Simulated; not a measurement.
# Sb4Zr4Pd4, r2SCAN: a self-consistent calculation at fixed positions

Program: an electronic-structure code (development build), plane waves with its own PAW datasets. The cell is strained, with displaced atoms. It was generated, and needn't be a real material.

## Input

Lengths are in Å, energies in eV and positions fractional. Keys for the starting density, mixing and convergence are left out.

```yaml
crystal:
  lattice:
    - [6.988679, -0.095856, -0.069562]
    - [-0.060336, 4.367941, -0.100064]
    - [-0.080343, -0.183609, 8.056616]
  atoms:
    - { symbol: Sb, position: [0.252239, 0.231925, 0.131805] }
    - { symbol: Sb, position: [0.272114, 0.739624, 0.638326] }
    - { symbol: Sb, position: [0.776513, 0.29014, 0.385054] }
    - { symbol: Sb, position: [0.716405, 0.821817, 0.892025] }
    - { symbol: Zr, position: [0.540019, 0.243101, 0.710138] }
    - { symbol: Zr, position: [0.999023, 0.742804, 0.191007] }
    - { symbol: Zr, position: [0.052589, 0.257642, 0.82271] }
    - { symbol: Zr, position: [0.479993, 0.664893, 0.323475] }
    - { symbol: Pd, position: [0.658099, 0.221914, 0.059846] }
    - { symbol: Pd, position: [0.859874, 0.7949, 0.542755] }
    - { symbol: Pd, position: [0.203615, 0.332001, 0.435529] }
    - { symbol: Pd, position: [0.380867, 0.704694, 0.943668] }
kpoints:
  mp_grid: { grid: [3, 4, 3], shift: [0.5, 0.0, 0.5] }
magnetization:
  spin_polarized: false
scf:
  occupations: { method: cold, width: 0.0278 }
  lower_state_search: "off"
hamiltonian:
  pseudopotentials: { kind: paw }
  xc: r2scan
basis:
  ecutwfc: 500
```

## Result

- Free energy: -70725.0435 eV per cell, -5893.7536 eV per atom (its zero depends on the PAW datasets)
- Energy extrapolated to zero smearing: -70725.0432 eV per cell
- Valence electrons: 180
- k-points at the start of the run: 19
- Spin: not polarised

Electrons near each atom are the smooth valence density's integral over a sphere (radii in Å: Sb 1.40, Zr 1.40, Pd 1.40). The spheres may overlap, only waves up to 11 Å⁻¹ are summed, and the values aren't ionic charges.

| Atom | Electrons |
|---|---|
| Sb 1 | 13.48 |
| Sb 2 | 13.48 |
| Sb 3 | 13.39 |
| Sb 4 | 13.69 |
| Zr 5 | 10.00 |
| Zr 6 | 9.92 |
| Zr 7 | 9.85 |
| Zr 8 | 10.02 |
| Pd 9 | 17.65 |
| Pd 10 | 17.38 |
| Pd 11 | 17.63 |
| Pd 12 | 17.58 |

Long-wave Fourier components of the smooth valence density, as its integral over the cell times exp(-iG·r), in electrons:

| h k l | d, Å | Re | Im |
|---|---|---|---|
| 0 0 1 | 8.049 | 1.72 | -2.17 |
| 1 0 0 | 6.986 | -8.62 | -2.83 |
| 1 0 -1 | 5.331 | -20.8 | 8.15 |
| 1 0 1 | 5.222 | -21.6 | -2.60 |
| 0 1 0 | 4.363 | -6.64 | -0.92 |
| 0 0 2 | 4.024 | 21.6 | 5.82 |
| 0 1 -1 | 3.912 | 29.2 | -11.1 |
| 0 1 1 | 3.764 | -10.2 | 6.06 |
| 1 -1 0 | 3.748 | 3.79 | 16.9 |
| 1 1 0 | 3.655 | 3.04 | 14.8 |
| 1 0 -2 | 3.519 | 6.61 | 11.1 |
| 2 0 0 | 3.493 | -30.9 | 3.16 |
| 1 0 2 | 3.456 | -9.97 | 3.92 |
| 1 -1 1 | 3.436 | -17.7 | 1.41 |

This state isn't known to be the ground state.
